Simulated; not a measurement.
# CdTi, a composed functional: a self-consistent calculation at fixed positions

Program: an electronic-structure code (development build), plane waves with its own PAW datasets. The cell is a known structure type with other elements put in, at an estimated volume. It was generated, and needn't be a real material.

## Input

Lengths are in Å, energies in eV and positions fractional. Keys for the starting density, mixing and convergence are left out.

```yaml
crystal:
  lattice:
    - [3.346615, 0.0, 0.0]
    - [0.0, 3.346615, 0.0]
    - [0.0, 0.0, 3.346615]
  atoms:
    - { symbol: Cd, position: [0.0, 0.0, 0.0] }
    - { symbol: Ti, position: [0.5, 0.5, 0.5], spin: 1.0 }
kpoints:
  mp_grid: { grid: [5, 5, 5], shift: [0, 0, 0] }
magnetization:
  spin_polarized: true
scf:
  occupations: { method: fermi_dirac, width: 0.0182 }
hamiltonian:
  pseudopotentials: { kind: paw }
  xc:
    exchange: pbe
    correlation: pbe
    exx: { coeff: 0.326, omega: 0.152 }
basis:
  ecutwfc: 420
```

## Result

- Free energy: -10757.9654 eV per cell, -5378.9827 eV per atom (its zero depends on the PAW datasets)
- Energy extrapolated to zero smearing: -10757.9654 eV per cell
- Valence electrons: 32
- k-points at the start of the run: 10
- Spin: collinear
- Total spin moment of the cell: about 1.7 μB

Electrons near each atom are the smooth valence density's integral over a sphere (radii in Å: Cd 1.40, Ti 1.40). The spheres may overlap, only waves up to 11 Å⁻¹ are summed, and the values aren't ionic charges. The spin moments are the program's own, from other spheres that don't overlap.

| Atom | Electrons | Spin moment, μB |
|---|---|---|
| Cd 1 | 19.00 | 0.01 |
| Ti 2 | 10.68 | 1.40 |

Long-wave Fourier components of the smooth valence density, as the integral over the cell of the density times exp(-iG·r), in electrons:

| h k l | d, Å | Re | Im |
|---|---|---|---|
| 0 0 1 | 3.347 | 6.59 | 0.00 |
| 0 1 0 | 3.347 | 6.59 | 0.00 |
| 1 0 0 | 3.347 | 6.59 | 0.00 |
| 0 1 1 | 2.366 | 16.9 | 0.00 |
| 0 1 -1 | 2.366 | 16.9 | 0.00 |
| 1 0 1 | 2.366 | 16.9 | 0.00 |
| 1 0 -1 | 2.366 | 16.9 | 0.00 |
| 1 1 0 | 2.366 | 16.9 | 0.00 |
| 1 -1 0 | 2.366 | 16.9 | 0.00 |
| 1 1 1 | 1.932 | 4.15 | 0.00 |
| 1 1 -1 | 1.932 | 4.15 | 0.00 |
| 1 -1 1 | 1.932 | 4.15 | 0.00 |
| 1 -1 -1 | 1.932 | 4.15 | 0.00 |
| 0 0 2 | 1.673 | 10.9 | 0.00 |

A later search on this cell and these settings reached a state 10 meV per atom lower, so the state above isn't the ground state.
